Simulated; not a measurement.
# S4Tl2Al2, r2SCAN: a self-consistent calculation at fixed positions

Program: an electronic-structure code (development build), plane waves with its own PAW datasets. The cell is a crystal's, with a point defect. It was generated, and needn't be a real material.

## Input

Lengths are in Å, energies in eV and positions fractional. Keys for the starting density, mixing and convergence are left out.

```yaml
crystal:
  lattice:
    - [-0.082743, 0.022119, 5.94401]
    - [3.8803, -3.79852, 2.904603]
    - [4.004879, 3.840356, -3.010972]
  atoms:
    - { symbol: S, position: [0.261415, 0.99209, 0.002465] }
    - { symbol: Tl, position: [0.751352, 0.003478, 3.8e-05] }
    - { symbol: S, position: [0.651236, 0.504043, 0.82485] }
    - { symbol: Tl, position: [0.17024, 0.164068, 0.501771] }
    - { symbol: S, position: [0.332454, 0.501617, 0.165895] }
    - { symbol: S, position: [0.836643, 0.839062, 0.498197] }
    - { symbol: Al, position: [0.758596, 0.497835, 0.504869] }
    - { symbol: Al, position: [0.248029, 0.50596, 0.499101] }
kpoints:
  mp_grid: { grid: [4, 4, 3], shift: [0.5, 0.5, 0.0] }
magnetization:
  spin_polarized: false
scf:
  occupations: { method: fermi_dirac }
  lower_state_search: "off"
hamiltonian:
  pseudopotentials: { kind: paw }
  xc: r2scan
basis:
  ecutwfc: 500
```

## Result

- Free energy: -27621.5582 eV per cell, -3452.6948 eV per atom (its zero depends on the PAW datasets)
- Energy extrapolated to zero smearing: -27621.4712 eV per cell
- Valence electrons: 56
- k-points at the start of the run: 24
- Spin: not polarised

Electrons near each atom are the smooth valence density's integral over a sphere (radii in Å: S 1.32, Tl 1.40, Al 1.40). The spheres may overlap, only waves up to 11 Å⁻¹ are summed, and the values aren't ionic charges.

| Atom | Electrons |
|---|---|
| S 1 | 4.99 |
| Tl 2 | 11.18 |
| S 3 | 5.32 |
| Tl 4 | 11.46 |
| S 5 | 5.26 |
| S 6 | 5.29 |
| Al 7 | 2.29 |
| Al 8 | 2.41 |

Long-wave Fourier components of the smooth valence density, as the integral over the cell of the density times exp(-iG·r), in electrons:

| h k l | d, Å | Re | Im |
|---|---|---|---|
| 0 0 1 | 5.524 | 1.14 | 0.17 |
| 0 1 0 | 5.464 | 10.1 | -4.70 |
| 1 0 -1 | 4.809 | -3.08 | 10.3 |
| 1 0 0 | 4.713 | 2.07 | 0.36 |
| 1 1 0 | 4.684 | -2.03 | 1.04 |
| 1 1 -1 | 4.678 | 2.71 | 9.75 |
| 0 1 1 | 3.941 | 4.72 | 4.19 |
| 0 1 -1 | 3.830 | 4.43 | 4.45 |
| 1 0 -2 | 3.057 | 10.5 | 0.56 |
| 1 -1 -1 | 3.046 | -12.7 | 4.49 |
| 1 1 1 | 3.001 | 10.2 | 8.27 |
| 1 1 -2 | 2.997 | -9.61 | 0.85 |
| 1 -1 0 | 2.995 | 11.9 | 4.36 |
| 1 0 1 | 2.983 | -10.0 | 7.74 |

This state isn't known to be the ground state.
